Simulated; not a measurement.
# Cd5MnP2Cl6, PBE: a self-consistent calculation at fixed positions

Program: an electronic-structure code (development build), plane waves with its own PAW datasets. The cell is a crystal's, with a point defect. It was generated, and needn't be a real material.

## Input

Lengths are in Å, energies in eV and positions fractional. Keys for the starting density, mixing and convergence are left out.

```yaml
crystal:
  lattice:
    - [3.51881, 6.919526, -0.04223]
    - [-3.479942, 6.897085, 0.051307]
    - [-0.08741, 0.004897, 6.928712]
  atoms:
    - { symbol: Cd, position: [0.947537, 0.029114, 0.493951] }
    - { symbol: Mn, position: [0.500556, 0.493248, 0.055368] }
    - { symbol: Cd, position: [0.030161, 0.490593, 0.987359] }
    - { symbol: Cd, position: [0.473371, 0.017899, 0.977734] }
    - { symbol: Cd, position: [0.330628, 0.3185, 0.469139] }
    - { symbol: Cd, position: [0.678792, 0.650613, 0.5036] }
    - { symbol: P, position: [0.334208, 0.351601, 0.80889] }
    - { symbol: P, position: [0.641183, 0.718828, 0.156226] }
    - { symbol: Cl, position: [0.176499, 0.165862, 0.328874] }
    - { symbol: Cl, position: [0.666302, 0.154848, 0.318753] }
    - { symbol: Cl, position: [0.103485, 0.686527, 0.328939] }
    - { symbol: Cl, position: [0.848854, 0.804825, 0.661407] }
    - { symbol: Cl, position: [0.343962, 0.861592, 0.688457] }
    - { symbol: Cl, position: [0.83119, 0.338238, 0.619024] }
kpoints:
  mp_grid: { grid: [3, 3, 3], shift: [0.5, 0.5, 0.0] }
magnetization:
  spin_polarized: false
scf:
  occupations: { method: fermi_dirac, width: 0.0524 }
  lower_state_search: "off"
hamiltonian:
  pseudopotentials: { kind: paw }
  xc: pbe
basis:
  ecutwfc: 420
```

## Result

- Free energy: -53159.0180 eV per cell, -3797.0727 eV per atom (its zero depends on the PAW datasets)
- Energy extrapolated to zero smearing: -53158.9279 eV per cell
- Valence electrons: 167
- k-points at the start of the run: 14
- Spin: not polarised

Electrons near each atom are the smooth valence density's integral over a sphere (radii in Å: Cd 1.40, Mn 1.40, P 1.39, Cl 1.28). The spheres may overlap, only waves up to 11 Å⁻¹ are summed, and the values aren't ionic charges.

| Atom | Electrons |
|---|---|
| Cd 1 | 19.15 |
| Mn 2 | 13.77 |
| Cd 3 | 18.76 |
| Cd 4 | 18.98 |
| Cd 5 | 18.97 |
| Cd 6 | 19.11 |
| P 7 | 4.73 |
| P 8 | 4.68 |
| Cl 9 | 6.30 |
| Cl 10 | 6.47 |
| Cl 11 | 6.28 |
| Cl 12 | 6.29 |
| Cl 13 | 6.23 |
| Cl 14 | 6.61 |

Long-wave Fourier components of the smooth valence density, as its integral over the cell times exp(-iG·r), in electrons:

| h k l | d, Å | Re | Im |
|---|---|---|---|
| 0 0 1 | 6.927 | -19.8 | -5.30 |
| 1 1 0 | 6.908 | -26.6 | 3.94 |
| 1 0 0 | 6.257 | -10.2 | 0.85 |
| 0 1 0 | 6.227 | -10.3 | -7.29 |
| 1 1 1 | 4.895 | -15.9 | -5.28 |
| 1 1 -1 | 4.888 | -30.0 | 7.61 |
| 1 0 -1 | 4.696 | -15.8 | -16.1 |
| 0 1 1 | 4.687 | -21.0 | 6.70 |
| 1 0 1 | 4.592 | -21.3 | -11.0 |
| 0 1 -1 | 4.577 | -8.11 | -1.34 |
| 2 1 0 | 3.858 | 28.4 | 20.2 |
| 1 2 0 | 3.836 | 29.5 | -1.18 |
| 1 -1 0 | 3.498 | 21.2 | 0.03 |
| 0 0 2 | 3.463 | 65.3 | 3.88 |

This state isn't known to be the ground state.
